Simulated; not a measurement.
# Zn2Na2Sb2, r2SCAN: a self-consistent calculation at fixed positions

Program: an electronic-structure code (development build), plane waves with its own PAW datasets. The cell matches entry 7221369 of the Crystallography Open Database, at 0.999 times its volume per atom.

## Input

Lengths are in Å, energies in eV and positions fractional. Keys for the starting density, mixing and convergence are left out.

```yaml
crystal:
  lattice:
    - [4.43867, 0.0, 0.0]
    - [0.0, 4.43867, 0.0]
    - [0.0, 0.0, 7.487756]
  atoms:
    - { symbol: Zn, position: [0.75, 0.25, 0.5] }
    - { symbol: Zn, position: [0.25, 0.75, 0.5] }
    - { symbol: Na, position: [0.25, 0.25, 0.153] }
    - { symbol: Na, position: [0.75, 0.75, 0.847] }
    - { symbol: Sb, position: [0.25, 0.25, 0.721] }
    - { symbol: Sb, position: [0.75, 0.75, 0.279] }
kpoints:
  mp_grid: { grid: [4, 4, 3], shift: [0.0, 0.0, 0.5] }
magnetization:
  spin_polarized: false
scf:
  occupations: { method: methfessel_paxton, width: 0.0927 }
  lower_state_search: "off"
hamiltonian:
  pseudopotentials: { kind: paw }
  xc: r2scan
basis:
  ecutwfc: 500
```

## Result

- Free energy: -22629.1277 eV per cell, -3771.5213 eV per atom (its zero depends on the PAW datasets)
- Energy extrapolated to zero smearing: -22629.1271 eV per cell
- Valence electrons: 72
- k-points at the start of the run: 12
- Spin: not polarised

Electrons near each atom are the smooth valence density's integral over a sphere (radii in Å: Zn 1.40, Na 1.40, Sb 1.40). The spheres may overlap, only waves up to 11 Å⁻¹ are summed, and the values aren't ionic charges.

| Atom | Electrons |
|---|---|
| Zn 1 | 11.16 |
| Zn 2 | 11.16 |
| Na 3 | 8.22 |
| Na 4 | 8.22 |
| Sb 5 | 13.20 |
| Sb 6 | 13.20 |

Long-wave Fourier components of the smooth valence density, as its integral over the cell times exp(-iG·r), in electrons:

| h k l | d, Å | Re | Im |
|---|---|---|---|
| 0 0 1 | 7.488 | -17.7 | 0.00 |
| 0 1 1 | 3.818 | 9.12 | 0.00 |
| 0 1 -1 | 3.818 | -9.12 | 0.00 |
| 1 0 1 | 3.818 | 9.12 | 0.00 |
| 1 0 -1 | 3.818 | -9.12 | 0.00 |
| 0 0 2 | 3.744 | -5.92 | 0.00 |
| 1 1 0 | 3.139 | -14.7 | 0.00 |
| 1 -1 0 | 3.139 | 14.7 | 0.00 |
| 1 1 1 | 2.895 | -21.0 | 0.00 |
| 1 1 -1 | 2.895 | -21.0 | 0.00 |
| 1 -1 1 | 2.895 | 21.0 | 0.00 |
| 1 -1 -1 | 2.895 | 21.0 | 0.00 |
| 0 1 2 | 2.862 | -18.3 | 0.00 |
| 0 1 -2 | 2.862 | 18.3 | 0.00 |

This state isn't known to be the ground state.
